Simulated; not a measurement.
# Mo2Al2B2, a composed functional: a self-consistent calculation at fixed positions

Program: an electronic-structure code (development build), plane waves with its own PAW datasets. The cell is strained, with displaced atoms. It was generated, and needn't be a real material.

## Input

Lengths are in Å, energies in eV and positions fractional. Keys for the starting density, mixing and convergence are left out.

```yaml
crystal:
  lattice:
    - [3.075225, -0.091791, -0.059389]
    - [1.737365, -6.830618, -0.250468]
    - [0.057439, -0.098121, -3.12505]
  atoms:
    - { symbol: Mo, position: [0.369672, 0.187797, 0.783431] }
    - { symbol: Mo, position: [0.567513, 0.8224, 0.249555] }
    - { symbol: Al, position: [0.135239, 0.616553, 0.727264] }
    - { symbol: Al, position: [0.771775, 0.398398, 0.262577] }
    - { symbol: B, position: [0.967423, 0.098276, 0.234317] }
    - { symbol: B, position: [0.998283, 0.928142, 0.739258] }
kpoints:
  mp_grid: { grid: [6, 3, 6], shift: [0.0, 0.0, 0.5] }
magnetization:
  spin_polarized: false
scf:
  occupations: { method: fermi_dirac }
  lower_state_search: "off"
hamiltonian:
  pseudopotentials: { kind: paw }
  xc:
    exchange: { pbe: { weight: 1.0, kappa: 0.825, mu: 0.1647 } }
    correlation: { pbe: { weight: 1.0, beta: 0.0864 } }
basis:
  ecutwfc: 420
```

## Result

- Free energy: -11190.8228 eV per cell, -1865.1371 eV per atom (its zero depends on the PAW datasets)
- Energy extrapolated to zero smearing: -11190.8030 eV per cell
- Valence electrons: 40
- k-points at the start of the run: 54
- Spin: not polarised

Electrons near each atom are the smooth valence density's integral over a sphere (radii in Å: Mo 1.40, Al 1.40, B 1.15). The spheres may overlap, only waves up to 11 Å⁻¹ are summed, and the values aren't ionic charges.

| Atom | Electrons |
|---|---|
| Mo 1 | 13.32 |
| Mo 2 | 13.22 |
| Al 3 | 2.86 |
| Al 4 | 2.85 |
| B 5 | 3.42 |
| B 6 | 3.29 |

Long-wave Fourier components of the smooth valence density, as the integral over the cell of the density times exp(-iG·r), in electrons:

| h k l | d, Å | Re | Im |
|---|---|---|---|
| 0 1 0 | 6.766 | 11.0 | -0.52 |
| 0 2 0 | 3.383 | -9.71 | 0.44 |
| 0 0 1 | 3.119 | 1.63 | -0.19 |
| 1 1 0 | 3.032 | -10.6 | -2.13 |
| 1 0 0 | 2.957 | -9.05 | -2.04 |
| 0 1 1 | 2.902 | 12.3 | -1.96 |
| 0 1 -1 | 2.768 | -10.4 | -1.18 |
| 1 2 0 | 2.608 | 2.15 | 0.02 |
| 1 -1 0 | 2.473 | 3.64 | 0.74 |
| 0 2 1 | 2.368 | 6.18 | -1.18 |
| 0 3 0 | 2.255 | -10.1 | 0.98 |
| 1 1 1 | 2.228 | -6.85 | -0.48 |
| 0 2 -1 | 2.225 | -7.09 | -0.69 |
| 1 0 1 | 2.168 | 4.95 | 0.43 |

This state isn't known to be the ground state.
